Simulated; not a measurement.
# MnSe, revPBE0: a self-consistent calculation at fixed positions

Program: an electronic-structure code (development build), plane waves with its own PAW datasets. The cell matches entry 1538785 of the Crystallography Open Database, at 0.966 times its volume per atom.

## Input

Lengths are in Å, energies in eV and positions fractional. Keys for the starting density, mixing and convergence are left out.

```yaml
crystal:
  lattice:
    - [0.0, 2.698601, 2.698601]
    - [2.698601, 0.0, 2.698601]
    - [2.698601, 2.698601, 0.0]
  atoms:
    - { symbol: Mn, position: [0.0, 0.0, 0.0] }
    - { symbol: Se, position: [0.5, 0.5, 0.5] }
kpoints:
  mp_grid: { grid: [4, 4, 4], shift: [0, 0, 0] }
magnetization:
  spin_polarized: false
scf:
  occupations: { method: fermi_dirac }
hamiltonian:
  pseudopotentials: { kind: paw }
  xc: revpbe0
basis:
  ecutwfc: 420
```

## Result

The hybrid ran on the mesh above. Its free energy and density were then corrected to a 6×6×6 mesh, by adding the change that a revPBE run showed between the two meshes.

- Free energy: -9371.5575 eV per cell, -4685.7788 eV per atom (its zero depends on the PAW datasets)
- Valence electrons: 31
- k-points at the start of the run: 8
- Spin: not polarised

Electrons near each atom are the smooth valence density's integral over a sphere (radii in Å: Mn 1.40, Se 1.40). The spheres may overlap, only waves up to 11 Å⁻¹ are summed, and the values aren't ionic charges.

| Atom | Electrons |
|---|---|
| Mn 1 | 14.08 |
| Se 2 | 15.07 |

Long-wave Fourier components of the smooth valence density, as its integral over the cell times exp(-iG·r), in electrons:

| h k l | d, Å | Re | Im |
|---|---|---|---|
| 1 1 1 | 3.116 | -0.54 | 0.00 |
| 0 1 0 | 3.116 | -0.54 | 0.00 |
| 1 0 0 | 3.116 | -0.54 | 0.00 |
| 0 0 1 | 3.116 | -0.54 | 0.00 |
| 0 1 1 | 2.699 | 19.7 | 0.00 |
| 1 0 1 | 2.699 | 19.7 | 0.00 |
| 1 1 0 | 2.699 | 19.7 | 0.00 |
| 1 1 2 | 1.908 | 14.6 | 0.00 |
| 1 -1 0 | 1.908 | 14.6 | 0.00 |
| 1 2 1 | 1.908 | 14.6 | 0.00 |
| 2 1 1 | 1.908 | 14.6 | 0.00 |
| 0 1 -1 | 1.908 | 14.6 | 0.00 |
| 1 0 -1 | 1.908 | 14.6 | 0.00 |
| 0 2 1 | 1.627 | -0.26 | 0.00 |

A later search on this cell and these settings reached a state 183 meV per atom lower, so the state above isn't the ground state.
